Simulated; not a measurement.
# Ag5Ba2LaS6, PBE: a self-consistent calculation at fixed positions

Program: an electronic-structure code (development build), plane waves with its own PAW datasets. The cell is strained, with displaced atoms. It was generated, and needn't be a real material.

## Input

Lengths are in Å, energies in eV and positions fractional. Keys for the starting density, mixing and convergence are left out.

```yaml
crystal:
  lattice:
    - [0.006341, 4.202381, -0.090387]
    - [7.012379, -2.090763, -0.047636]
    - [1.097628, 0.240222, -11.287366]
  atoms:
    - { symbol: Ag, position: [0.013512, 0.050494, 0.736892] }
    - { symbol: Ag, position: [0.958454, 0.972097, 0.246986] }
    - { symbol: Ag, position: [0.971583, 0.996712, 0.000448] }
    - { symbol: Ba, position: [0.250379, 0.508548, 0.29708] }
    - { symbol: Ba, position: [0.790676, 0.507651, 0.70232] }
    - { symbol: La, position: [0.50026, 0.978015, 0.504655] }
    - { symbol: S, position: [0.133534, 0.319478, 0.900928] }
    - { symbol: S, position: [0.83459, 0.692792, 0.096838] }
    - { symbol: S, position: [0.148827, 0.264368, 0.552607] }
    - { symbol: S, position: [0.870464, 0.746534, 0.432368] }
    - { symbol: Ag, position: [0.328945, 0.679379, 0.978617] }
    - { symbol: Ag, position: [0.615233, 0.283356, 0.040411] }
    - { symbol: S, position: [0.41195, 0.817056, 0.739836] }
    - { symbol: S, position: [0.58968, 0.165602, 0.265085] }
kpoints:
  mp_grid: { grid: [5, 3, 2], shift: [0.0, 0.5, 0.5] }
magnetization:
  spin_polarized: false
scf:
  occupations: { method: fermi_dirac }
  lower_state_search: "off"
hamiltonian:
  pseudopotentials: { kind: paw }
  xc: pbe
basis:
  ecutwfc: 420
```

## Result

- Free energy: -61528.8466 eV per cell, -4394.9176 eV per atom (its zero depends on the PAW datasets)
- Energy extrapolated to zero smearing: -61528.8463 eV per cell
- Valence electrons: 162
- k-points at the start of the run: 15
- Spin: not polarised

Electrons near each atom are the smooth valence density's integral over a sphere (radii in Å: Ag 1.40, Ba 1.40, La 1.40, S 1.32). The spheres may overlap, only waves up to 11 Å⁻¹ are summed, and the values aren't ionic charges.

| Atom | Electrons |
|---|---|
| Ag 1 | 18.06 |
| Ag 2 | 18.15 |
| Ag 3 | 18.21 |
| Ba 4 | 7.36 |
| Ba 5 | 7.37 |
| La 6 | 8.23 |
| S 7 | 5.35 |
| S 8 | 5.46 |
| S 9 | 5.38 |
| S 10 | 5.44 |
| Ag 11 | 18.04 |
| Ag 12 | 17.99 |
| S 13 | 5.36 |
| S 14 | 5.40 |

Long-wave Fourier components of the smooth valence density, as the integral over the cell of the density times exp(-iG·r), in electrons:

| h k l | d, Å | Re | Im |
|---|---|---|---|
| 0 0 1 | 11.264 | 35.6 | -2.40 |
| 0 1 0 | 6.974 | 33.3 | -0.94 |
| 0 1 1 | 6.244 | 0.59 | -2.31 |
| 0 1 -1 | 5.657 | -3.46 | 0.44 |
| 0 0 2 | 5.632 | 11.2 | -6.67 |
| 0 1 2 | 4.638 | -21.8 | -1.20 |
| 0 1 -2 | 4.164 | -4.06 | 5.83 |
| 1 -1 0 | 4.023 | 23.7 | 7.86 |
| 1 0 0 | 4.020 | 24.0 | 2.04 |
| 1 0 1 | 3.876 | 10.2 | 3.33 |
| 1 -1 1 | 3.799 | -4.48 | -0.04 |
| 1 -1 -1 | 3.777 | 9.21 | 2.21 |
| 0 0 3 | 3.755 | 39.6 | -4.09 |
| 1 0 -1 | 3.702 | -8.62 | -3.07 |

This state isn't known to be the ground state.
